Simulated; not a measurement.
# RhGa2Li, PBEsol: a self-consistent calculation at fixed positions

Program: an electronic-structure code (development build), plane waves with its own PAW datasets. The cell is strained, with displaced atoms. It was generated, and needn't be a real material.

## Input

Lengths are in Å, energies in eV and positions fractional. Keys for the starting density, mixing and convergence are left out.

```yaml
crystal:
  lattice:
    - [-0.001974, 3.059194, 3.052564]
    - [3.050339, -0.000589, 3.05118]
    - [3.052968, 3.060439, -0.003218]
  atoms:
    - { symbol: Rh, position: [0.526348, 0.53972, 0.533313] }
    - { symbol: Ga, position: [0.263912, 0.302545, 0.247409] }
    - { symbol: Ga, position: [0.727712, 0.737274, 0.748956] }
    - { symbol: Li, position: [0.053571, 0.965603, 0.937092] }
kpoints:
  mp_grid: { grid: [5, 5, 5], shift: [0.5, 0.0, 0.5] }
magnetization:
  spin_polarized: false
scf:
  occupations: { method: gaussian, width: 0.0188 }
  lower_state_search: "off"
hamiltonian:
  pseudopotentials: { kind: paw }
  xc: pbesol
basis:
  ecutwfc: 420
```

## Result

- Free energy: -14029.3435 eV per cell, -3507.3359 eV per atom (its zero depends on the PAW datasets)
- Energy extrapolated to zero smearing: -14029.3434 eV per cell
- Valence electrons: 46
- k-points at the start of the run: 63
- Spin: not polarised

Electrons near each atom are the smooth valence density's integral over a sphere (radii in Å: Rh 1.40, Ga 1.40, Li 1.40). The spheres may overlap, only waves up to 11 Å⁻¹ are summed, and the values aren't ionic charges.

| Atom | Electrons |
|---|---|
| Rh 1 | 16.55 |
| Ga 2 | 12.11 |
| Ga 3 | 12.35 |
| Li 4 | 3.20 |

Long-wave Fourier components of the smooth valence density, as its integral over the cell times exp(-iG·r), in electrons:

| h k l | d, Å | Re | Im |
|---|---|---|---|
| 0 0 1 | 3.531 | -9.87 | 3.37 |
| 1 0 0 | 3.529 | -12.2 | 1.25 |
| 0 1 0 | 3.527 | -13.7 | 3.97 |
| 1 1 1 | 3.526 | -1.77 | 7.22 |
| 1 0 1 | 3.060 | -6.18 | -4.62 |
| 1 1 0 | 3.054 | -5.45 | -2.95 |
| 0 1 1 | 3.053 | -6.54 | -1.72 |
| 0 1 -1 | 2.162 | 23.1 | -2.52 |
| 1 1 2 | 2.161 | 20.0 | -5.58 |
| 1 -1 0 | 2.161 | 23.1 | 2.03 |
| 2 1 1 | 2.161 | 20.0 | -6.17 |
| 1 0 -1 | 2.160 | 23.1 | -0.47 |
| 1 2 1 | 2.157 | 18.5 | -7.61 |
| 1 0 2 | 1.845 | -2.20 | 3.91 |

This state isn't known to be the ground state.
